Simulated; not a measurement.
# Se4VSc3, PBE0: a self-consistent calculation at fixed positions

Program: an electronic-structure code (development build), plane waves with its own PAW datasets. The cell is a known structure type with other elements put in, at an estimated volume. It was generated, and needn't be a real material.

## Input

Lengths are in Å, energies in eV and positions fractional. Keys for the starting density, mixing and convergence are left out.

```yaml
crystal:
  lattice:
    - [-3.726244, 3.726244, 3.726244]
    - [3.726244, -3.726244, 3.726244]
    - [3.726244, 3.726244, -3.726244]
  atoms:
    - { symbol: Se, position: [0.334, 0.334, 0.334] }
    - { symbol: Se, position: [0.666, 0.0, 0.0] }
    - { symbol: Se, position: [0.0, 0.0, 0.666] }
    - { symbol: Se, position: [0.0, 0.666, 0.0] }
    - { symbol: V, position: [0.0, 0.0, 0.0] }
    - { symbol: Sc, position: [0.0, 0.5, 0.5] }
    - { symbol: Sc, position: [0.5, 0.0, 0.5] }
    - { symbol: Sc, position: [0.5, 0.5, 0.0] }
kpoints:
  mp_grid: { grid: [2, 2, 2], shift: [0, 0, 0] }
magnetization:
  spin_polarized: false
scf:
  occupations: { method: gaussian, width: 0.0404 }
hamiltonian:
  pseudopotentials: { kind: paw }
  xc: pbe0
basis:
  ecutwfc: 420
```

## Result

The hybrid ran on the mesh above. Its free energy and density were then corrected to a 4×4×4 mesh, by adding the change that a PBE run showed between the two meshes.

- Free energy: -31205.8160 eV per cell, -3900.7270 eV per atom (its zero depends on the PAW datasets)
- Valence electrons: 110
- k-points at the start of the run: 3
- Spin: not polarised

Electrons near each atom are the smooth valence density's integral over a sphere (radii in Å: Se 1.40, V 1.40, Sc 1.40). The spheres may overlap, only waves up to 11 Å⁻¹ are summed, and the values aren't ionic charges.

| Atom | Electrons |
|---|---|
| Se 1 | 15.21 |
| Se 2 | 15.21 |
| Se 3 | 15.21 |
| Se 4 | 15.21 |
| V 5 | 13.33 |
| Sc 6 | 9.18 |
| Sc 7 | 9.18 |
| Sc 8 | 9.18 |

Long-wave Fourier components of the smooth valence density, as its integral over the cell times exp(-iG·r), in electrons:

| h k l | d, Å | Re | Im |
|---|---|---|---|
| 1 0 0 | 5.270 | 16.1 | 0.00 |
| 0 0 1 | 5.270 | 16.1 | 0.00 |
| 0 1 0 | 5.270 | 16.1 | 0.00 |
| 0 1 -1 | 5.270 | 16.1 | 0.00 |
| 1 0 -1 | 5.270 | 16.1 | 0.00 |
| 1 -1 0 | 5.270 | 16.1 | 0.00 |
| 1 1 -1 | 3.726 | 6.58 | 0.00 |
| 1 -1 1 | 3.726 | 6.58 | 0.00 |
| 1 -1 -1 | 3.726 | 6.58 | 0.00 |
| 0 1 1 | 3.042 | -3.20 | 28.6 |
| 0 1 -2 | 3.042 | -3.20 | 28.6 |
| 0 2 -1 | 3.042 | -3.20 | -28.6 |
| 1 0 1 | 3.042 | -3.20 | 28.6 |
| 1 0 -2 | 3.042 | -3.20 | 28.6 |

This state isn't known to be the ground state.
